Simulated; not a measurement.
# VRu, HSE06: a self-consistent calculation at fixed positions

Program: an electronic-structure code (development build), plane waves with its own PAW datasets. The cell is strained, with displaced atoms. It was generated, and needn't be a real material.

## Input

Lengths are in Å, energies in eV and positions fractional. Keys for the starting density, mixing and convergence are left out.

```yaml
crystal:
  lattice:
    - [2.841876, 0.089213, 0.03767]
    - [0.089213, 2.9376, 0.025717]
    - [0.039999, 0.027306, 3.07005]
  atoms:
    - { symbol: V, position: [0.437401, 0.49837, 0.497001], spin: 2.0 }
    - { symbol: Ru, position: [0.988118, 0.982655, 0.983798], spin: 2.0 }
kpoints:
  mp_grid: { grid: [6, 6, 6], shift: [0, 0, 0] }
magnetization:
  spin_polarized: true
scf:
  occupations: { method: fermi_dirac }
hamiltonian:
  pseudopotentials: { kind: paw }
  xc: hse06
basis:
  ecutwfc: 420
```

## Result

- Free energy: -8791.8863 eV per cell, -4395.9432 eV per atom (its zero depends on the PAW datasets)
- Energy extrapolated to zero smearing: -8791.8687 eV per cell
- Valence electrons: 29
- k-points at the start of the run: 112
- Spin: collinear
- Total spin moment of the cell: about -1.0 μB

Electrons near each atom are the smooth valence density's integral over a sphere (radii in Å: V 1.40, Ru 1.40). The spheres may overlap, only waves up to 11 Å⁻¹ are summed, and the values aren't ionic charges. The spin moments are the program's own, from other spheres that don't overlap.

| Atom | Electrons | Spin moment, μB |
|---|---|---|
| V 1 | 12.77 | -1.12 |
| Ru 2 | 15.61 | 0.27 |

Long-wave Fourier components of the smooth valence density, as its integral over the cell times exp(-iG·r), in electrons:

| h k l | d, Å | Re | Im |
|---|---|---|---|
| 0 0 1 | 3.069 | 1.37 | 0.86 |
| 0 1 0 | 2.933 | 1.23 | 0.96 |
| 1 0 0 | 2.837 | 1.78 | -2.41 |
| 0 1 1 | 2.138 | 12.3 | 1.51 |
| 1 0 1 | 2.110 | 11.6 | 3.49 |
| 1 1 0 | 2.105 | 11.6 | 3.48 |
| 0 1 -1 | 2.103 | 12.2 | -0.01 |
| 1 0 -1 | 2.057 | 11.4 | 1.96 |
| 1 -1 0 | 1.979 | 10.7 | 1.88 |
| 1 1 1 | 1.761 | -0.06 | -0.69 |
| 1 1 -1 | 1.712 | -0.05 | -1.37 |
| 1 -1 1 | 1.669 | -0.10 | -1.46 |
| 1 -1 -1 | 1.658 | -0.22 | -2.09 |
| 0 0 2 | 1.534 | 6.97 | 0.80 |

This state isn't known to be the ground state.
